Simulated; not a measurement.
# Li4Mn4P4, PBE: a self-consistent calculation at fixed positions

Program: an electronic-structure code (development build), plane waves with its own PAW datasets. The cell is a crystal's, with a point defect. It was generated, and needn't be a real material.

## Input

Lengths are in Å, energies in eV and positions fractional. Keys for the starting density, mixing and convergence are left out.

```yaml
crystal:
  lattice:
    - [8.16508, -0.040667, 0.079839]
    - [-0.020334, 4.139148, -0.043407]
    - [0.057537, -0.062564, 5.949237]
  atoms:
    - { symbol: Li, position: [0.000286, 0.006287, 0.987391] }
    - { symbol: Mn, position: [0.49502, 0.004666, 0.993451] }
    - { symbol: Mn, position: [0.24273, 0.495331, 0.989701] }
    - { symbol: Mn, position: [0.746367, 0.492751, 0.981716] }
    - { symbol: P, position: [0.007832, 0.519067, 0.778299] }
    - { symbol: P, position: [0.491946, 0.473996, 0.754974] }
    - { symbol: P, position: [0.250358, 0.001152, 0.222882] }
    - { symbol: P, position: [0.744966, 0.995207, 0.245659] }
    - { symbol: Mn, position: [0.003353, 0.987284, 0.491901] }
    - { symbol: Li, position: [0.492949, 0.018549, 0.481211] }
    - { symbol: Li, position: [0.253024, 0.507742, 0.509267] }
    - { symbol: Li, position: [0.740927, 0.506174, 0.48118] }
kpoints:
  mp_grid: { grid: [3, 4, 3], shift: [0.0, 0.0, 0.0] }
magnetization:
  spin_polarized: false
scf:
  occupations: { method: fermi_dirac }
  lower_state_search: "off"
hamiltonian:
  pseudopotentials: { kind: paw }
  xc: pbe
basis:
  ecutwfc: 420
```

## Result

- Free energy: -19437.3528 eV per cell, -1619.7794 eV per atom (its zero depends on the PAW datasets)
- Energy extrapolated to zero smearing: -19437.0510 eV per cell
- Valence electrons: 92
- k-points at the start of the run: 19
- Spin: not polarised

Electrons near each atom are the smooth valence density's integral over a sphere (radii in Å: Li 1.40, Mn 1.40, P 1.39). The spheres may overlap, only waves up to 11 Å⁻¹ are summed, and the values aren't ionic charges.

| Atom | Electrons |
|---|---|
| Li 1 | 3.06 |
| Mn 2 | 14.35 |
| Mn 3 | 14.46 |
| Mn 4 | 14.26 |
| P 5 | 4.59 |
| P 6 | 4.60 |
| P 7 | 4.59 |
| P 8 | 4.49 |
| Mn 9 | 14.09 |
| Li 10 | 2.85 |
| Li 11 | 2.83 |
| Li 12 | 2.81 |

Long-wave Fourier components of the smooth valence density, as its integral over the cell times exp(-iG·r), in electrons:

| h k l | d, Å | Re | Im |
|---|---|---|---|
| 1 0 0 | 8.164 | -0.01 | -1.30 |
| 0 0 1 | 5.947 | 23.5 | 2.05 |
| 1 0 1 | 4.852 | -19.8 | -1.24 |
| 1 0 -1 | 4.763 | -20.0 | 0.03 |
| 0 1 0 | 4.138 | 0.03 | -0.52 |
| 2 0 0 | 4.082 | 0.01 | -1.59 |
| 1 -1 0 | 3.705 | -0.33 | -2.62 |
| 1 1 0 | 3.677 | -0.12 | 1.75 |
| 0 1 -1 | 3.431 | -18.5 | 9.11 |
| 2 0 1 | 3.396 | -18.2 | 6.44 |
| 0 1 1 | 3.364 | -17.8 | -12.8 |
| 2 0 -1 | 3.336 | -17.9 | -6.95 |
| 1 -1 1 | 3.184 | -17.9 | -0.09 |
| 1 1 -1 | 3.141 | -17.5 | -0.68 |

This state isn't known to be the ground state.
